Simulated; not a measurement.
# OCH3, B3LYP: a self-consistent calculation at fixed positions

Program: an electronic-structure code (development build), plane waves with its own PAW datasets. The system is an isolated atom, molecule or cluster in a periodic box.

## Input

Lengths are in Å, energies in eV and positions fractional. Keys for the starting density, mixing and convergence are left out.

```yaml
crystal:
  lattice:
    - [11.578735, 0.0, 0.0]
    - [0.0, 10.211074, 0.0]
    - [0.0, 0.0, 10.525523]
  atoms:
    - { symbol: O, position: [0.545108601, 0.525230027, 0.581132706] }
    - { symbol: C, position: [0.44771754, 0.502642563, 0.504968664], spin: 1.0 }
    - { symbol: H, position: [0.604683893, 0.566027152, 0.530489169] }
    - { symbol: H, position: [0.395316107, 0.433972848, 0.549072837] }
    - { symbol: H, position: [0.465158457, 0.476867122, 0.418867294] }
kpoints:
  mp_grid: { grid: [1, 1, 1], shift: [0, 0, 0] }
magnetization:
  spin_polarized: true
scf:
  occupations: { method: fermi_dirac }
hamiltonian:
  pseudopotentials: { kind: paw }
  xc: b3lyp
basis:
  ecutwfc: 420
```

## Result

- Free energy: -867.3415 eV per cell, -173.4683 eV per atom (its zero depends on the PAW datasets)
- Valence electrons: 13
- k-points at the start of the run: 1
- Spin: collinear
- Total spin moment of the cell: about 1.0 μB

Electrons near each atom are the smooth valence density's integral over a sphere (radii in Å: O 0.95, C 1.06, H 0.66). The spheres may overlap, only waves up to 11 Å⁻¹ are summed, and the values aren't ionic charges. The spin moments are the program's own, from other spheres that don't overlap.

| Atom | Electrons | Spin moment, μB |
|---|---|---|
| O 1 | 5.96 | 0.07 |
| C 2 | 4.62 | 0.12 |
| H 3 | 1.06 | 0.00 |
| H 4 | 0.95 | 0.00 |
| H 5 | 1.06 | 0.01 |

Long-wave Fourier components of the smooth valence density, as its integral over the cell times exp(-iG·r), in electrons:

| h k l | d, Å | Re | Im |
|---|---|---|---|
| 1 0 0 | 11.579 | -11.8 | 0.12 |
| 0 0 1 | 10.525 | -11.6 | 3.11 |
| 0 1 0 | 10.211 | -12.3 | 0.85 |
| 1 0 1 | 7.788 | 9.64 | -2.78 |
| 1 0 -1 | 7.788 | 11.3 | 2.88 |
| 1 1 0 | 7.658 | 10.5 | -0.94 |
| 1 -1 0 | 7.658 | 11.7 | 0.67 |
| 0 1 1 | 7.329 | 10.4 | -3.65 |
| 0 1 -1 | 7.329 | 11.4 | 2.22 |
| 1 1 1 | 6.193 | -8.11 | 3.13 |
| 1 1 -1 | 6.193 | -10.6 | -1.82 |
| 1 -1 1 | 6.193 | -10.1 | 2.18 |
| 1 -1 -1 | 6.193 | -10.8 | -3.59 |
| 2 0 0 | 5.789 | 8.71 | -0.41 |

This state isn't known to be the ground state.
